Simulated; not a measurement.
# RbIEu3, r2SCAN: a self-consistent calculation at fixed positions

Program: an electronic-structure code (development build), plane waves with its own PAW datasets. The cell is a known structure type with other elements put in, at an estimated volume. It was generated, and needn't be a real material.

## Input

Lengths are in Å, energies in eV and positions fractional. Keys for the starting density, mixing and convergence are left out.

```yaml
crystal:
  lattice:
    - [5.463019, 0.0, 0.0]
    - [0.0, 5.463019, 0.0]
    - [0.0, 0.0, 5.463019]
  atoms:
    - { symbol: Rb, position: [0.0, 0.0, 0.0] }
    - { symbol: I, position: [0.5, 0.5, 0.5] }
    - { symbol: Eu, position: [0.5, 0.5, 0.0] }
    - { symbol: Eu, position: [0.0, 0.5, 0.5] }
    - { symbol: Eu, position: [0.5, 0.0, 0.5] }
kpoints:
  mp_grid: { grid: [4, 4, 4], shift: [0.5, 0.5, 0.5] }
magnetization:
  spin_polarized: false
scf:
  occupations: { method: fermi_dirac }
  lower_state_search: standard
hamiltonian:
  pseudopotentials: { kind: paw }
  xc: r2scan
basis:
  ecutwfc: 500
```

## Result

- Free energy: -37121.4534 eV per cell, -7424.2907 eV per atom (its zero depends on the PAW datasets)
- Energy extrapolated to zero smearing: -37121.2259 eV per cell
- Valence electrons: 77
- k-points at the start of the run: 32 (the crystal's symmetry wasn't imposed)
- Spin: not polarised

Electrons near each atom are the smooth valence density's integral over a sphere (radii in Å: Rb 1.40, I 1.40, Eu 1.40). The spheres may overlap, only waves up to 11 Å⁻¹ are summed, and the values aren't ionic charges.

| Atom | Electrons |
|---|---|
| Rb 1 | 7.52 |
| I 2 | 15.64 |
| Eu 3 | 14.94 |
| Eu 4 | 14.94 |
| Eu 5 | 14.94 |

Long-wave Fourier components of the smooth valence density, as its integral over the cell times exp(-iG·r), in electrons:

| h k l | d, Å | Re | Im |
|---|---|---|---|
| 0 0 1 | 5.463 | -21.3 | 0.00 |
| 0 1 0 | 5.463 | -21.3 | 0.00 |
| 1 0 0 | 5.463 | -21.3 | 0.00 |
| 0 1 1 | 3.863 | 5.90 | 0.00 |
| 0 1 -1 | 3.863 | 5.90 | 0.00 |
| 1 0 1 | 3.863 | 5.90 | 0.00 |
| 1 0 -1 | 3.863 | 5.90 | 0.00 |
| 1 1 0 | 3.863 | 5.90 | 0.00 |
| 1 -1 0 | 3.863 | 5.90 | 0.00 |
| 1 1 1 | 3.154 | 23.9 | 0.00 |
| 1 1 -1 | 3.154 | 24.0 | 0.00 |
| 1 -1 1 | 3.154 | 24.0 | 0.00 |
| 1 -1 -1 | 3.154 | 24.0 | 0.00 |
| 0 0 2 | 2.732 | 39.3 | 0.00 |

This state isn't known to be the ground state.
